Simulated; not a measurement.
# B2Ca2, r2SCAN: a self-consistent calculation at fixed positions

Program: an electronic-structure code (development build), plane waves with its own PAW datasets. The cell is a known structure type with other elements put in, then strained and with its atoms displaced. It was generated, and needn't be a real material.

## Input

Lengths are in Å, energies in eV and positions fractional. Keys for the starting density, mixing and convergence are left out.

```yaml
crystal:
  lattice:
    - [3.369348, 2.038126, 0.023287]
    - [3.379877, -2.055488, 0.0293]
    - [0.907929, -2.039202, -6.9369]
  atoms:
    - { symbol: B, position: [0.191699, 0.548012, 0.758702] }
    - { symbol: B, position: [0.772956, 0.441262, 0.199059] }
    - { symbol: Ca, position: [0.966682, 0.982928, 0.011389] }
    - { symbol: Ca, position: [0.473115, 0.986294, 0.464282] }
kpoints:
  mp_grid: { grid: [5, 5, 3], shift: [0.0, 0.5, 0.5] }
magnetization:
  spin_polarized: false
scf:
  occupations: { method: fermi_dirac }
  lower_state_search: "off"
hamiltonian:
  pseudopotentials: { kind: paw }
  xc: r2scan
basis:
  ecutwfc: 500
```

## Result

- Free energy: -3951.9222 eV per cell, -987.9806 eV per atom (its zero depends on the PAW datasets)
- Energy extrapolated to zero smearing: -3951.8551 eV per cell
- Valence electrons: 26
- k-points at the start of the run: 38
- Spin: not polarised

Electrons near each atom are the smooth valence density's integral over a sphere (radii in Å: B 1.15, Ca 1.40). The spheres may overlap, only waves up to 11 Å⁻¹ are summed, and the values aren't ionic charges.

| Atom | Electrons |
|---|---|
| B 1 | 2.13 |
| B 2 | 2.30 |
| Ca 3 | 8.50 |
| Ca 4 | 8.33 |

Long-wave Fourier components of the smooth valence density, as its integral over the cell times exp(-iG·r), in electrons:

| h k l | d, Å | Re | Im |
|---|---|---|---|
| 0 0 1 | 6.947 | 1.25 | -2.45 |
| 0 0 2 | 3.473 | 8.86 | 0.97 |
| 0 1 1 | 3.446 | -1.39 | -1.90 |
| 1 0 0 | 3.433 | 0.86 | 0.40 |
| 1 1 0 | 3.350 | 0.20 | 0.35 |
| 0 1 0 | 3.347 | 9.23 | 1.06 |
| 1 0 -1 | 3.329 | 9.09 | 1.45 |
| 1 1 1 | 3.171 | 8.21 | 3.34 |
| 1 1 -1 | 2.884 | 12.7 | 2.21 |
| 0 1 2 | 2.879 | 11.6 | 3.14 |
| 1 0 1 | 2.876 | 12.5 | 3.33 |
| 0 1 -1 | 2.715 | 0.22 | 1.55 |
| 1 0 -2 | 2.701 | -1.27 | 3.32 |
| 1 1 2 | 2.572 | 0.35 | -2.58 |

This state isn't known to be the ground state.
